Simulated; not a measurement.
# Y2Pd4Sn2, a composed functional: a self-consistent calculation at fixed positions

Program: an electronic-structure code (development build), plane waves with its own PAW datasets. The cell is strained, with displaced atoms. It was generated, and needn't be a real material.

## Input

Lengths are in Å, energies in eV and positions fractional. Keys for the starting density, mixing and convergence are left out.

```yaml
crystal:
  lattice:
    - [-3.373402, 6.832997, 3.442295]
    - [3.275437, 0.037274, 3.26978]
    - [3.400178, 3.47362, -0.087467]
  atoms:
    - { symbol: "Y", position: [0.241096, 0.763101, 0.503191] }
    - { symbol: "Y", position: [0.741395, 0.284538, 0.480913] }
    - { symbol: Pd, position: [0.126349, 0.367668, 0.259886] }
    - { symbol: Pd, position: [0.634546, 0.850488, 0.260479] }
    - { symbol: Pd, position: [0.366765, 0.196272, 0.688923] }
    - { symbol: Pd, position: [0.879732, 0.592952, 0.808171] }
    - { symbol: Sn, position: [0.992482, 0.007703, 0.995025] }
    - { symbol: Sn, position: [0.507191, 0.473908, 0.029176] }
kpoints:
  mp_grid: { grid: [3, 5, 5], shift: [0.0, 0.5, 0.0] }
magnetization:
  spin_polarized: false
scf:
  occupations: { method: fermi_dirac }
  lower_state_search: "off"
hamiltonian:
  pseudopotentials: { kind: paw }
  xc:
    exchange: { pbe: { weight: 1.0, kappa: 0.799, mu: 0.165 } }
    correlation: pbe
basis:
  ecutwfc: 420
```

## Result

- Free energy: -47314.0348 eV per cell, -5914.2544 eV per atom (its zero depends on the PAW datasets)
- Energy extrapolated to zero smearing: -47313.9724 eV per cell
- Valence electrons: 122
- k-points at the start of the run: 38
- Spin: not polarised

Electrons near each atom are the smooth valence density's integral over a sphere (radii in Å: Y 1.40, Pd 1.40, Sn 1.40). The spheres may overlap, only waves up to 11 Å⁻¹ are summed, and the values aren't ionic charges.

| Atom | Electrons |
|---|---|
| Y 1 | 9.02 |
| Y 2 | 9.05 |
| Pd 3 | 17.30 |
| Pd 4 | 17.38 |
| Pd 5 | 17.36 |
| Pd 6 | 17.39 |
| Sn 7 | 12.34 |
| Sn 8 | 12.31 |

Long-wave Fourier components of the smooth valence density, as the integral over the cell of the density times exp(-iG·r), in electrons:

| h k l | d, Å | Re | Im |
|---|---|---|---|
| 1 0 0 | 7.891 | 1.63 | 0.81 |
| 1 0 1 | 4.171 | 9.73 | 10.9 |
| 0 1 1 | 4.025 | 0.08 | 2.21 |
| 0 0 1 | 4.005 | 4.01 | -4.11 |
| 0 1 0 | 3.989 | -9.04 | -6.52 |
| 2 0 0 | 3.946 | 3.66 | -1.48 |
| 1 1 1 | 3.866 | 3.27 | 0.52 |
| 1 -1 0 | 3.811 | 13.3 | -2.11 |
| 2 0 1 | 3.435 | -18.8 | 3.33 |
| 1 -1 -1 | 3.358 | -20.8 | 0.81 |
| 1 1 0 | 3.353 | -19.9 | 0.97 |
| 1 0 -1 | 3.173 | 4.49 | 5.07 |
| 2 1 1 | 3.098 | -2.38 | -0.48 |
| 2 -1 0 | 3.057 | -6.17 | -2.06 |

This state isn't known to be the ground state.
